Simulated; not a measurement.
# Ni2H, PBE: a self-consistent calculation at fixed positions

Program: an electronic-structure code (development build), plane waves with its own PAW datasets. The cell matches entry 1530159 of the Crystallography Open Database, at 1.042 times its volume per atom.

## Input

Lengths are in Å, energies in eV and positions fractional. Keys for the starting density, mixing and convergence are left out.

```yaml
crystal:
  lattice:
    - [2.697046, 0.0, 0.0]
    - [-1.348523, 2.335713, 0.0]
    - [0.0, 0.0, 4.390304]
  atoms:
    - { symbol: Ni, position: [0.6667, 0.3333, 0.803] }
    - { symbol: Ni, position: [0.3333, 0.6667, 0.254] }
    - { symbol: H, position: [0.0, 0.0, 0.027] }
kpoints:
  mp_grid: { grid: [8, 8, 4], shift: [0.0, 0.0, 0.5] }
magnetization:
  spin_polarized: false
scf:
  occupations: { method: fermi_dirac }
  lower_state_search: "off"
hamiltonian:
  pseudopotentials: { kind: paw }
  xc: pbe
basis:
  ecutwfc: 420
```

## Result

- Free energy: -11694.9521 eV per cell, -3898.3174 eV per atom (its zero depends on the PAW datasets)
- Energy extrapolated to zero smearing: -11694.8871 eV per cell
- Valence electrons: 37
- k-points at the start of the run: 72
- Spin: not polarised

Electrons near each atom are the smooth valence density's integral over a sphere (radii in Å: Ni 1.38, H 0.66). The spheres may overlap, only waves up to 11 Å⁻¹ are summed, and the values aren't ionic charges.

| Atom | Electrons |
|---|---|
| Ni 1 | 17.67 |
| Ni 2 | 17.66 |
| H 3 | 0.69 |

Long-wave Fourier components of the smooth valence density, as its integral over the cell times exp(-iG·r), in electrons:

| h k l | d, Å | Re | Im |
|---|---|---|---|
| 0 0 1 | 4.390 | 5.48 | -0.98 |
| 0 1 0 | 2.336 | -11.3 | 0.00 |
| 1 0 0 | 2.336 | -11.3 | 0.00 |
| 1 -1 0 | 2.336 | -11.3 | 0.00 |
| 0 0 2 | 2.195 | -19.6 | 7.36 |
| 0 1 1 | 2.062 | 16.8 | -3.04 |
| 0 1 -1 | 2.062 | -19.3 | -3.50 |
| 1 0 1 | 2.062 | -19.3 | 3.50 |
| 1 0 -1 | 2.062 | 16.8 | 3.04 |
| 1 -1 1 | 2.062 | 16.8 | -3.04 |
| 1 -1 -1 | 2.062 | -19.3 | -3.50 |
| 0 1 2 | 1.600 | 12.0 | -4.48 |
| 0 1 -2 | 1.600 | 3.62 | 1.35 |
| 1 0 2 | 1.600 | 3.62 | -1.35 |

This state isn't known to be the ground state.
